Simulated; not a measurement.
# Cl6K2Mn, r2SCAN: a self-consistent calculation at fixed positions

Program: an electronic-structure code (development build), plane waves with its own PAW datasets. The cell is strained, with displaced atoms. It was generated, and needn't be a real material.

## Input

Lengths are in Å, energies in eV and positions fractional. Keys for the starting density, mixing and convergence are left out.

```yaml
crystal:
  lattice:
    - [-0.020623, 4.840972, 4.943553]
    - [4.859566, 0.153112, 4.769818]
    - [4.943722, 4.751393, 0.068956]
  atoms:
    - { symbol: Cl, position: [0.804985, 0.217233, 0.237418] }
    - { symbol: Cl, position: [0.212454, 0.79955, 0.19466] }
    - { symbol: Cl, position: [0.25642, 0.745685, 0.736732] }
    - { symbol: Cl, position: [0.766195, 0.244666, 0.748683] }
    - { symbol: Cl, position: [0.238366, 0.248628, 0.781483] }
    - { symbol: Cl, position: [0.767242, 0.785254, 0.238081] }
    - { symbol: K, position: [0.261358, 0.272244, 0.231983] }
    - { symbol: K, position: [0.798807, 0.776587, 0.73552] }
    - { symbol: Mn, position: [0.97166, 0.063491, 0.997941] }
kpoints:
  mp_grid: { grid: [3, 4, 3], shift: [0.5, 0.0, 0.5] }
magnetization:
  spin_polarized: false
scf:
  occupations: { method: fermi_dirac }
  lower_state_search: "off"
hamiltonian:
  pseudopotentials: { kind: paw }
  xc: r2scan
basis:
  ecutwfc: 500
```

## Result

- Free energy: -13501.5230 eV per cell, -1500.1692 eV per atom (its zero depends on the PAW datasets)
- Energy extrapolated to zero smearing: -13501.3436 eV per cell
- Valence electrons: 75
- k-points at the start of the run: 19
- Spin: not polarised

Electrons near each atom are the smooth valence density's integral over a sphere (radii in Å: Cl 1.28, K 1.40, Mn 1.40). The spheres may overlap, only waves up to 11 Å⁻¹ are summed, and the values aren't ionic charges.

| Atom | Electrons |
|---|---|
| Cl 1 | 6.42 |
| Cl 2 | 6.33 |
| Cl 3 | 6.17 |
| Cl 4 | 6.24 |
| Cl 5 | 6.26 |
| Cl 6 | 6.23 |
| K 7 | 7.80 |
| K 8 | 7.81 |
| Mn 9 | 15.38 |

Long-wave Fourier components of the smooth valence density, as the integral over the cell of the density times exp(-iG·r), in electrons:

| h k l | d, Å | Re | Im |
|---|---|---|---|
| 1 0 0 | 5.670 | 19.4 | 1.62 |
| 1 1 1 | 5.641 | 12.8 | -1.97 |
| 0 0 1 | 5.526 | 16.7 | 0.54 |
| 0 1 0 | 5.401 | 16.4 | -5.11 |
| 0 1 1 | 4.911 | 8.96 | -7.66 |
| 1 1 0 | 4.817 | 10.4 | 1.53 |
| 1 0 1 | 4.715 | 10.3 | -0.87 |
| 1 0 -1 | 3.477 | 13.8 | -0.41 |
| 2 1 1 | 3.459 | 13.1 | -6.08 |
| 1 1 2 | 3.425 | 14.0 | -8.63 |
| 1 2 1 | 3.401 | 11.4 | -9.49 |
| 1 -1 0 | 3.377 | 13.2 | 7.21 |
| 0 1 -1 | 3.286 | 13.5 | -4.16 |
| 1 -1 -1 | 2.966 | 8.15 | 6.47 |

This state isn't known to be the ground state. Spin polarisation was switched off, and a magnetic state may lie much lower.
